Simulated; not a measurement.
# F12Cs2Nb2, r2SCAN: a self-consistent calculation at fixed positions

Program: an electronic-structure code (development build), plane waves with its own PAW datasets. The cell is a known structure type with other elements put in, at an estimated volume. It was generated, and needn't be a real material.

## Input

Lengths are in Å, energies in eV and positions fractional. Keys for the starting density, mixing and convergence are left out.

```yaml
crystal:
  lattice:
    - [5.386618, 0.0, 0.0]
    - [0.0, 5.386618, 0.0]
    - [0.0, 0.0, 10.45087]
  atoms:
    - { symbol: F, position: [0.28, 0.13, 0.11] }
    - { symbol: F, position: [0.13, 0.72, 0.89] }
    - { symbol: F, position: [0.72, 0.87, 0.11] }
    - { symbol: F, position: [0.87, 0.28, 0.89] }
    - { symbol: F, position: [0.72, 0.13, 0.61] }
    - { symbol: F, position: [0.87, 0.72, 0.39] }
    - { symbol: F, position: [0.28, 0.87, 0.61] }
    - { symbol: F, position: [0.13, 0.28, 0.39] }
    - { symbol: F, position: [0.29, 0.71, 0.25] }
    - { symbol: F, position: [0.71, 0.71, 0.75] }
    - { symbol: F, position: [0.71, 0.29, 0.25] }
    - { symbol: F, position: [0.29, 0.29, 0.75] }
    - { symbol: Cs, position: [0.5, 0.5, 0.0] }
    - { symbol: Cs, position: [0.5, 0.5, 0.5] }
    - { symbol: Nb, position: [0.0, 0.0, 0.25] }
    - { symbol: Nb, position: [0.0, 0.0, 0.75] }
kpoints:
  mp_grid: { grid: [4, 4, 2], shift: [0.0, 0.0, 0.0] }
magnetization:
  spin_polarized: false
scf:
  occupations: { method: fermi_dirac, width: 0.0111 }
  lower_state_search: "off"
hamiltonian:
  pseudopotentials: { kind: paw }
  xc: r2scan
basis:
  ecutwfc: 500
```

## Result

- Free energy: -30223.4628 eV per cell, -1888.9664 eV per atom (its zero depends on the PAW datasets)
- Energy extrapolated to zero smearing: -30223.4628 eV per cell
- Valence electrons: 128
- k-points at the start of the run: 12
- Spin: not polarised

Electrons near each atom are the smooth valence density's integral over a sphere (radii in Å: F 0.96, Cs 1.40, Nb 1.40). The spheres may overlap, only waves up to 11 Å⁻¹ are summed, and the values aren't ionic charges.

| Atom | Electrons |
|---|---|
| F 1 | 6.63 |
| F 2 | 6.63 |
| F 3 | 6.63 |
| F 4 | 6.63 |
| F 5 | 6.63 |
| F 6 | 6.63 |
| F 7 | 6.63 |
| F 8 | 6.63 |
| F 9 | 6.62 |
| F 10 | 6.62 |
| F 11 | 6.62 |
| F 12 | 6.62 |
| Cs 13 | 6.76 |
| Cs 14 | 6.76 |
| Nb 15 | 10.49 |
| Nb 16 | 10.49 |

Long-wave Fourier components of the smooth valence density, as the integral over the cell of the density times exp(-iG·r), in electrons:

| h k l | d, Å | Re | Im |
|---|---|---|---|
| 0 1 0 | 5.387 | 13.5 | 0.00 |
| 1 0 0 | 5.387 | 13.5 | 0.00 |
| 0 0 2 | 5.225 | -23.5 | 0.00 |
| 1 1 0 | 3.809 | 19.9 | 0.00 |
| 1 -1 0 | 3.809 | 19.9 | 0.00 |
| 0 1 2 | 3.751 | -16.0 | -20.8 |
| 0 1 -2 | 3.751 | -16.0 | 20.8 |
| 1 0 2 | 3.751 | -16.0 | 20.8 |
| 1 0 -2 | 3.751 | -16.0 | -20.8 |
| 1 1 1 | 3.579 | 0.00 | -0.70 |
| 1 1 -1 | 3.579 | 0.00 | 0.70 |
| 1 -1 1 | 3.579 | 0.00 | 0.70 |
| 1 -1 -1 | 3.579 | 0.00 | -0.70 |
| 1 1 2 | 3.078 | -9.15 | 0.00 |

This state isn't known to be the ground state.
